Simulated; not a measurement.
# KSe4O8, PBE: a self-consistent calculation at fixed positions

Program: an electronic-structure code (development build), plane waves with its own PAW datasets. The cell is a known structure type with other elements put in, then strained and with its atoms displaced. It was generated, and needn't be a real material.

## Input

Lengths are in Å, energies in eV and positions fractional. Keys for the starting density, mixing and convergence are left out.

```yaml
crystal:
  lattice:
    - [-0.021722, -0.037301, 3.391371]
    - [5.623079, -5.613644, 1.720539]
    - [5.415152, 5.383996, -1.789846]
  atoms:
    - { symbol: K, position: [0.524661, 0.996238, 0.993368] }
    - { symbol: Se, position: [0.170499, 0.170669, 0.513251] }
    - { symbol: Se, position: [0.40257, 0.470328, 0.179783] }
    - { symbol: Se, position: [0.858802, 0.816721, 0.484624] }
    - { symbol: Se, position: [0.650914, 0.517089, 0.808236] }
    - { symbol: O, position: [0.549773, 0.292897, 0.383971] }
    - { symbol: O, position: [0.845437, 0.600723, 0.297296] }
    - { symbol: O, position: [0.452404, 0.709161, 0.61593] }
    - { symbol: O, position: [0.138379, 0.391161, 0.696094] }
    - { symbol: O, position: [0.81217, 0.047147, 0.652431] }
    - { symbol: O, position: [0.838472, 0.355592, 0.041276] }
    - { symbol: O, position: [0.184989, 0.942612, 0.357691] }
    - { symbol: O, position: [0.142942, 0.658754, 0.944054] }
kpoints:
  mp_grid: { grid: [6, 3, 3], shift: [0.5, 0.5, 0.0] }
magnetization:
  spin_polarized: false
scf:
  occupations: { method: fermi_dirac }
  lower_state_search: "off"
hamiltonian:
  pseudopotentials: { kind: paw }
  xc: pbe
basis:
  ecutwfc: 420
```

## Result

- Free energy: -27938.4134 eV per cell, -2149.1087 eV per atom (its zero depends on the PAW datasets)
- Energy extrapolated to zero smearing: -27938.3734 eV per cell
- Valence electrons: 121
- k-points at the start of the run: 27
- Spin: not polarised

Electrons near each atom are the smooth valence density's integral over a sphere (radii in Å: K 1.40, Se 1.40, O 0.95). The spheres may overlap, only waves up to 11 Å⁻¹ are summed, and the values aren't ionic charges.

| Atom | Electrons |
|---|---|
| K 1 | 7.77 |
| Se 2 | 14.65 |
| Se 3 | 14.73 |
| Se 4 | 14.72 |
| Se 5 | 14.68 |
| O 6 | 5.51 |
| O 7 | 5.49 |
| O 8 | 5.53 |
| O 9 | 5.49 |
| O 10 | 5.47 |
| O 11 | 5.51 |
| O 12 | 5.51 |
| O 13 | 5.43 |

Long-wave Fourier components of the smooth valence density, as its integral over the cell times exp(-iG·r), in electrons:

| h k l | d, Å | Re | Im |
|---|---|---|---|
| 0 1 0 | 7.940 | -16.1 | 0.02 |
| 0 0 1 | 7.613 | -18.0 | 1.23 |
| 0 1 1 | 5.515 | -25.1 | -0.58 |
| 0 1 -1 | 5.476 | -21.0 | -0.94 |
| 0 2 0 | 3.970 | 13.1 | 2.00 |
| 0 0 2 | 3.807 | 11.5 | 0.19 |
| 0 2 1 | 3.530 | 35.6 | 2.77 |
| 0 2 -1 | 3.510 | 16.6 | 1.11 |
| 0 1 2 | 3.442 | 21.9 | 2.31 |
| 0 1 -2 | 3.423 | 37.4 | -0.66 |
| 1 1 -1 | 3.259 | -3.42 | 2.60 |
| 1 0 -1 | 3.253 | -7.77 | 0.71 |
| 1 1 0 | 3.229 | 2.07 | -0.85 |
| 1 0 0 | 3.219 | -2.77 | 2.99 |

This state isn't known to be the ground state.
